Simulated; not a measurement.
# As4Pd4Al2, RPBE: a self-consistent calculation at fixed positions

Program: an electronic-structure code (development build), plane waves with its own PAW datasets. The cell is a known structure type with other elements put in, then strained and with its atoms displaced. It was generated, and needn't be a real material.

## Input

Lengths are in Å, energies in eV and positions fractional. Keys for the starting density, mixing and convergence are left out.

```yaml
crystal:
  lattice:
    - [-4.90746, -0.001154, 2.825127]
    - [4.924127, 0.011405, 2.853848]
    - [0.017729, 7.325943, 2.852701]
  atoms:
    - { symbol: As, position: [0.301267, 0.632761, 0.105128] }
    - { symbol: As, position: [0.698945, 0.358337, 0.906766] }
    - { symbol: As, position: [0.419437, 0.568662, 0.617816] }
    - { symbol: As, position: [0.161305, 0.998024, 0.392415] }
    - { symbol: Pd, position: [0.675121, 0.064909, 0.231072] }
    - { symbol: Pd, position: [0.254677, 0.941708, 0.782374] }
    - { symbol: Pd, position: [0.83194, 0.988928, 0.749145] }
    - { symbol: Pd, position: [0.762228, 0.57921, 0.239541] }
    - { symbol: Al, position: [0.053331, 0.004453, 0.014187] }
    - { symbol: Al, position: [0.714342, 0.220101, 0.506097] }
kpoints:
  mp_grid: { grid: [4, 4, 3], shift: [0.5, 0.0, 0.5] }
magnetization:
  spin_polarized: false
scf:
  occupations: { method: fermi_dirac, width: 0.0462 }
  lower_state_search: "off"
hamiltonian:
  pseudopotentials: { kind: paw }
  xc: rpbe
basis:
  ecutwfc: 420
```

## Result

- Free energy: -48450.4710 eV per cell, -4845.0471 eV per atom (its zero depends on the PAW datasets)
- Energy extrapolated to zero smearing: -48450.4478 eV per cell
- Valence electrons: 138
- k-points at the start of the run: 24
- Spin: not polarised

Electrons near each atom are the smooth valence density's integral over a sphere (radii in Å: As 1.40, Pd 1.40, Al 1.40). The spheres may overlap, only waves up to 11 Å⁻¹ are summed, and the values aren't ionic charges.

| Atom | Electrons |
|---|---|
| As 1 | 13.61 |
| As 2 | 13.64 |
| As 3 | 13.56 |
| As 4 | 13.61 |
| Pd 5 | 17.25 |
| Pd 6 | 17.39 |
| Pd 7 | 17.23 |
| Pd 8 | 17.31 |
| Al 9 | 2.53 |
| Al 10 | 2.06 |

Long-wave Fourier components of the smooth valence density, as its integral over the cell times exp(-iG·r), in electrons:

| h k l | d, Å | Re | Im |
|---|---|---|---|
| 0 0 1 | 7.321 | 7.77 | -0.46 |
| 1 -1 0 | 4.916 | -1.96 | -6.29 |
| 0 1 1 | 4.678 | -7.14 | 10.8 |
| 0 1 0 | 4.666 | 16.1 | 11.0 |
| 1 0 1 | 4.654 | 10.6 | 11.9 |
| 1 0 0 | 4.648 | -9.71 | 10.6 |
| 1 -1 -1 | 4.086 | -15.7 | -10.4 |
| 1 -1 1 | 4.076 | -23.4 | 6.10 |
| 0 0 2 | 3.660 | -39.4 | -0.69 |
| 0 1 2 | 3.476 | -8.55 | 16.6 |
| 1 0 2 | 3.463 | -8.64 | -7.70 |
| 0 1 -1 | 3.461 | -11.3 | -14.0 |
| 1 0 -1 | 3.457 | -14.2 | 9.13 |
| 1 -1 -2 | 2.939 | -36.6 | 2.47 |

This state isn't known to be the ground state.
